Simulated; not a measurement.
# W2Ag2O8, PBE: a self-consistent calculation at fixed positions

Program: an electronic-structure code (development build), plane waves with its own PAW datasets. The cell is a known structure type with other elements put in, then strained and with its atoms displaced. It was generated, and needn't be a real material.

## Input

Lengths are in Å, energies in eV and positions fractional. Keys for the starting density, mixing and convergence are left out.

```yaml
crystal:
  lattice:
    - [4.868368, -0.028046, -0.013576]
    - [-0.017374, 5.880717, -0.092467]
    - [0.283377, -0.133493, 5.258763]
  atoms:
    - { symbol: W, position: [0.976634, 0.209438, 0.260323] }
    - { symbol: W, position: [0.032736, 0.798175, 0.734023] }
    - { symbol: Ag, position: [0.496298, 0.655904, 0.248141] }
    - { symbol: Ag, position: [0.501519, 0.354994, 0.752603] }
    - { symbol: O, position: [0.277357, 0.40707, 0.384342] }
    - { symbol: O, position: [0.724207, 0.379969, 0.120127] }
    - { symbol: O, position: [0.730711, 0.622593, 0.59342] }
    - { symbol: O, position: [0.25106, 0.605178, 0.870425] }
    - { symbol: O, position: [0.245768, 0.868948, 0.465214] }
    - { symbol: O, position: [0.779518, 0.921236, 0.096574] }
    - { symbol: O, position: [0.770794, 0.109736, 0.575494] }
    - { symbol: O, position: [0.240184, 0.092586, 0.929823] }
kpoints:
  mp_grid: { grid: [4, 3, 4], shift: [0.5, 0.0, 0.5] }
magnetization:
  spin_polarized: false
scf:
  occupations: { method: fermi_dirac }
  lower_state_search: "off"
hamiltonian:
  pseudopotentials: { kind: paw }
  xc: pbe
basis:
  ecutwfc: 420
```

## Result

- Free energy: -40483.6553 eV per cell, -3373.6379 eV per atom (its zero depends on the PAW datasets)
- Energy extrapolated to zero smearing: -40483.5844 eV per cell
- Valence electrons: 114
- k-points at the start of the run: 24
- Spin: not polarised

Electrons near each atom are the smooth valence density's integral over a sphere (radii in Å: W 1.40, Ag 1.40, O 0.95). The spheres may overlap, only waves up to 11 Å⁻¹ are summed, and the values aren't ionic charges.

| Atom | Electrons |
|---|---|
| W 1 | 12.72 |
| W 2 | 13.23 |
| Ag 3 | 18.43 |
| Ag 4 | 18.30 |
| O 5 | 5.69 |
| O 6 | 5.75 |
| O 7 | 5.67 |
| O 8 | 5.82 |
| O 9 | 5.78 |
| O 10 | 5.57 |
| O 11 | 5.61 |
| O 12 | 5.56 |

Long-wave Fourier components of the smooth valence density, as its integral over the cell times exp(-iG·r), in electrons:

| h k l | d, Å | Re | Im |
|---|---|---|---|
| 0 1 0 | 5.876 | -12.7 | 1.05 |
| 0 0 1 | 5.257 | -2.98 | 0.15 |
| 1 0 0 | 4.862 | -11.8 | -0.93 |
| 0 1 -1 | 4.000 | -1.87 | -3.24 |
| 0 1 1 | 3.841 | 3.72 | -2.58 |
| 1 -1 0 | 3.758 | 19.5 | 1.62 |
| 1 1 0 | 3.734 | 30.0 | 1.19 |
| 1 0 1 | 3.663 | 4.17 | 0.28 |
| 1 0 -1 | 3.482 | -5.86 | -0.73 |
| 1 -1 1 | 3.156 | 37.0 | -1.31 |
| 1 1 1 | 3.063 | -32.4 | 1.43 |
| 1 1 -1 | 3.026 | 29.0 | -0.83 |
| 1 -1 -1 | 2.967 | -32.9 | -0.36 |
| 0 2 0 | 2.938 | -11.8 | 0.58 |

This state isn't known to be the ground state.
